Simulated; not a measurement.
# Ir4As8Te, r2SCAN: a self-consistent calculation at fixed positions

Program: an electronic-structure code (development build), plane waves with its own PAW datasets. The cell is a crystal's, with a point defect. It was generated, and needn't be a real material.

## Input

Lengths are in Å, energies in eV and positions fractional. Keys for the starting density, mixing and convergence are left out.

```yaml
crystal:
  lattice:
    - [6.496325, -0.002653, 0.054541]
    - [-0.002661, 6.578074, -0.051428]
    - [-2.551734, -0.046885, 6.028367]
  atoms:
    - { symbol: Ir, position: [0.274698, 0.005396, 0.289758] }
    - { symbol: Ir, position: [0.710328, 0.497051, 0.186283] }
    - { symbol: Ir, position: [0.765589, 0.006813, 0.715909] }
    - { symbol: Ir, position: [0.268514, 0.508389, 0.765363] }
    - { symbol: As, position: [0.340222, 0.368487, 0.174112] }
    - { symbol: As, position: [0.637537, 0.831878, 0.326706] }
    - { symbol: As, position: [0.659924, 0.663198, 0.836606] }
    - { symbol: As, position: [0.335303, 0.132228, 0.692828] }
    - { symbol: As, position: [0.150577, 0.629808, 0.379426] }
    - { symbol: As, position: [0.878244, 0.14342, 0.130787] }
    - { symbol: As, position: [0.842088, 0.389461, 0.63758] }
    - { symbol: As, position: [0.137081, 0.862514, 0.872832] }
    - { symbol: Te, position: [0.026789, 0.940621, 0.515314] }
kpoints:
  mp_grid: { grid: [3, 3, 3], shift: [0.5, 0.0, 0.0] }
magnetization:
  spin_polarized: false
scf:
  occupations: { method: fermi_dirac, width: 0.085 }
  lower_state_search: "off"
hamiltonian:
  pseudopotentials: { kind: paw }
  xc: r2scan
basis:
  ecutwfc: 500
```

## Result

- Free energy: -93701.2183 eV per cell, -7207.7860 eV per atom (its zero depends on the PAW datasets)
- Energy extrapolated to zero smearing: -93701.1480 eV per cell
- Valence electrons: 204
- k-points at the start of the run: 14
- Spin: not polarised

Electrons near each atom are the smooth valence density's integral over a sphere (radii in Å: Ir 1.40, As 1.40, Te 1.40). The spheres may overlap, only waves up to 11 Å⁻¹ are summed, and the values aren't ionic charges.

| Atom | Electrons |
|---|---|
| Ir 1 | 16.09 |
| Ir 2 | 15.94 |
| Ir 3 | 16.11 |
| Ir 4 | 15.94 |
| As 5 | 13.97 |
| As 6 | 14.25 |
| As 7 | 14.05 |
| As 8 | 14.34 |
| As 9 | 14.17 |
| As 10 | 14.03 |
| As 11 | 13.86 |
| As 12 | 14.48 |
| Te 13 | 14.96 |

Long-wave Fourier components of the smooth valence density, as its integral over the cell times exp(-iG·r), in electrons:

| h k l | d, Å | Re | Im |
|---|---|---|---|
| 0 1 0 | 6.577 | 10.1 | 8.67 |
| 0 0 1 | 6.049 | -11.0 | 3.52 |
| 1 0 0 | 6.004 | 10.8 | -4.39 |
| 1 0 -1 | 5.421 | -10.4 | -0.70 |
| 0 1 -1 | 4.488 | -11.7 | -9.36 |
| 1 -1 0 | 4.449 | 18.4 | -5.54 |
| 1 1 0 | 4.419 | 12.4 | -2.81 |
| 0 1 1 | 4.418 | -15.3 | -2.83 |
| 1 1 -1 | 4.200 | 22.7 | -7.06 |
| 1 -1 -1 | 4.167 | 18.9 | 4.05 |
| 1 0 1 | 3.625 | -12.1 | 11.4 |
| 0 2 0 | 3.289 | 35.7 | 4.04 |
| 1 0 -2 | 3.245 | 2.21 | 6.42 |
| 2 0 -1 | 3.224 | -0.69 | 8.79 |

This state isn't known to be the ground state.
